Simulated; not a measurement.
# Au2BrOCs6, PBE: a self-consistent calculation at fixed positions

Program: an electronic-structure code (development build), plane waves with its own PAW datasets. The cell is a crystal's, with a point defect. It was generated, and needn't be a real material.

## Input

Lengths are in Å, energies in eV and positions fractional. Keys for the starting density, mixing and convergence are left out.

```yaml
crystal:
  lattice:
    - [7.992007, -0.025202, 0.012226]
    - [-4.017829, 6.909603, 0.018131]
    - [0.011024, 0.025242, 7.176243]
  atoms:
    - { symbol: Au, position: [0.661569, 0.329534, 0.258077] }
    - { symbol: Au, position: [0.336912, 0.665577, 0.743862] }
    - { symbol: Br, position: [0.991041, 0.992563, 0.997352] }
    - { symbol: O, position: [0.992015, 0.992696, 0.480923] }
    - { symbol: Cs, position: [0.154923, 0.319113, 0.255391] }
    - { symbol: Cs, position: [0.835354, 0.157578, 0.747053] }
    - { symbol: Cs, position: [0.680227, 0.837745, 0.248537] }
    - { symbol: Cs, position: [0.835905, 0.670111, 0.744004] }
    - { symbol: Cs, position: [0.15073, 0.838544, 0.247273] }
    - { symbol: Cs, position: [0.322348, 0.172182, 0.74338] }
kpoints:
  mp_grid: { grid: [3, 3, 3], shift: [0.0, 0.0, 0.0] }
magnetization:
  spin_polarized: false
scf:
  occupations: { method: fermi_dirac }
  lower_state_search: "off"
hamiltonian:
  pseudopotentials: { kind: paw }
  xc: pbe
basis:
  ecutwfc: 420
```

## Result

- Free energy: -63675.3180 eV per cell, -6367.5318 eV per atom (its zero depends on the PAW datasets)
- Energy extrapolated to zero smearing: -63675.2359 eV per cell
- Valence electrons: 105
- k-points at the start of the run: 14
- Spin: not polarised

Electrons near each atom are the smooth valence density's integral over a sphere (radii in Å: Au 1.40, Br 1.40, O 0.95, Cs 1.40). The spheres may overlap, only waves up to 11 Å⁻¹ are summed, and the values aren't ionic charges.

| Atom | Electrons |
|---|---|
| Au 1 | 17.72 |
| Au 2 | 17.72 |
| Br 3 | 6.48 |
| O 4 | 5.53 |
| Cs 5 | 6.74 |
| Cs 6 | 6.74 |
| Cs 7 | 6.76 |
| Cs 8 | 6.74 |
| Cs 9 | 6.76 |
| Cs 10 | 6.73 |

Long-wave Fourier components of the smooth valence density, as its integral over the cell times exp(-iG·r), in electrons:

| h k l | d, Å | Re | Im |
|---|---|---|---|
| 0 0 1 | 7.176 | -2.23 | -0.65 |
| 1 -1 0 | 6.934 | 4.59 | 0.25 |
| 0 1 0 | 6.897 | 3.08 | -0.01 |
| 1 0 0 | 6.896 | 2.98 | 1.15 |
| 0 1 1 | 4.990 | -18.0 | -1.00 |
| 1 -1 -1 | 4.989 | 18.9 | 0.74 |
| 1 0 1 | 4.988 | 18.3 | -1.35 |
| 1 -1 1 | 4.984 | -19.2 | -0.20 |
| 1 0 -1 | 4.957 | -18.2 | 1.15 |
| 0 1 -1 | 4.955 | 18.5 | 2.16 |
| 1 -2 0 | 3.996 | 29.4 | -0.45 |
| 2 -1 0 | 3.996 | 29.5 | -0.20 |
| 1 1 0 | 3.974 | 29.3 | 1.84 |
| 0 0 2 | 3.588 | -42.4 | 0.92 |

This state isn't known to be the ground state.
